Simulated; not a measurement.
# Dy2H4, a composed functional: a self-consistent calculation at fixed positions

Program: an electronic-structure code (development build), plane waves with its own PAW datasets. The cell is strained, with displaced atoms. It was generated, and needn't be a real material.

## Input

Lengths are in Å, energies in eV and positions fractional. Keys for the starting density, mixing and convergence are left out.

```yaml
crystal:
  lattice:
    - [-2.650894, 5.275203, 2.675594]
    - [2.672945, 0.002587, 2.69247]
    - [2.640891, 2.61528, 0.03464]
  atoms:
    - { symbol: Dy, position: [0.011157, 0.996092, 0.977414] }
    - { symbol: Dy, position: [0.492624, 0.511184, 0.991509] }
    - { symbol: H, position: [0.13044, 0.366995, 0.248309] }
    - { symbol: H, position: [0.626092, 0.895071, 0.237979] }
    - { symbol: H, position: [0.366306, 0.093247, 0.770922] }
    - { symbol: H, position: [0.871007, 0.580618, 0.762185] }
kpoints:
  mp_grid: { grid: [3, 6, 6], shift: [0.5, 0.5, 0.5] }
magnetization:
  spin_polarized: false
scf:
  occupations: { method: fermi_dirac }
  lower_state_search: standard
hamiltonian:
  pseudopotentials: { kind: paw }
  xc: { exchange: r2scan, correlation: pbesol }
basis:
  ecutwfc: 500
```

## Result

- Free energy: -21319.0935 eV per cell, -3553.1823 eV per atom (its zero depends on the PAW datasets)
- Energy extrapolated to zero smearing: -21318.8000 eV per cell
- Valence electrons: 44
- k-points at the start of the run: 54
- Spin: not polarised

Electrons near each atom are the smooth valence density's integral over a sphere (radii in Å: Dy 1.40, H 0.66). The spheres may overlap, only waves up to 11 Å⁻¹ are summed, and the values aren't ionic charges.

| Atom | Electrons |
|---|---|
| Dy 1 | 17.82 |
| Dy 2 | 17.81 |
| H 3 | 0.71 |
| H 4 | 0.69 |
| H 5 | 0.71 |
| H 6 | 0.69 |

Long-wave Fourier components of the smooth valence density, as the integral over the cell of the density times exp(-iG·r), in electrons:

| h k l | d, Å | Re | Im |
|---|---|---|---|
| 1 0 0 | 6.122 | -0.02 | -2.09 |
| 0 1 0 | 3.221 | 0.09 | 1.13 |
| 0 1 1 | 3.207 | -0.15 | 2.24 |
| 1 0 1 | 3.154 | -0.04 | -0.29 |
| 1 1 1 | 3.077 | 25.9 | 1.64 |
| 1 -1 0 | 3.073 | 25.1 | 0.30 |
| 2 0 0 | 3.061 | 25.2 | -0.60 |
| 0 0 1 | 3.024 | 25.4 | 2.46 |
| 1 1 0 | 2.671 | 20.3 | -1.14 |
| 1 -1 -1 | 2.651 | 19.8 | -1.80 |
| 2 0 1 | 2.626 | 19.9 | 1.72 |
| 2 1 1 | 2.445 | 0.02 | -0.44 |
| 2 -1 0 | 2.434 | 0.03 | -3.63 |
| 1 0 -1 | 2.415 | -0.29 | -2.16 |

This state isn't known to be the ground state. Spin polarisation was switched off, and a magnetic state may lie much lower.
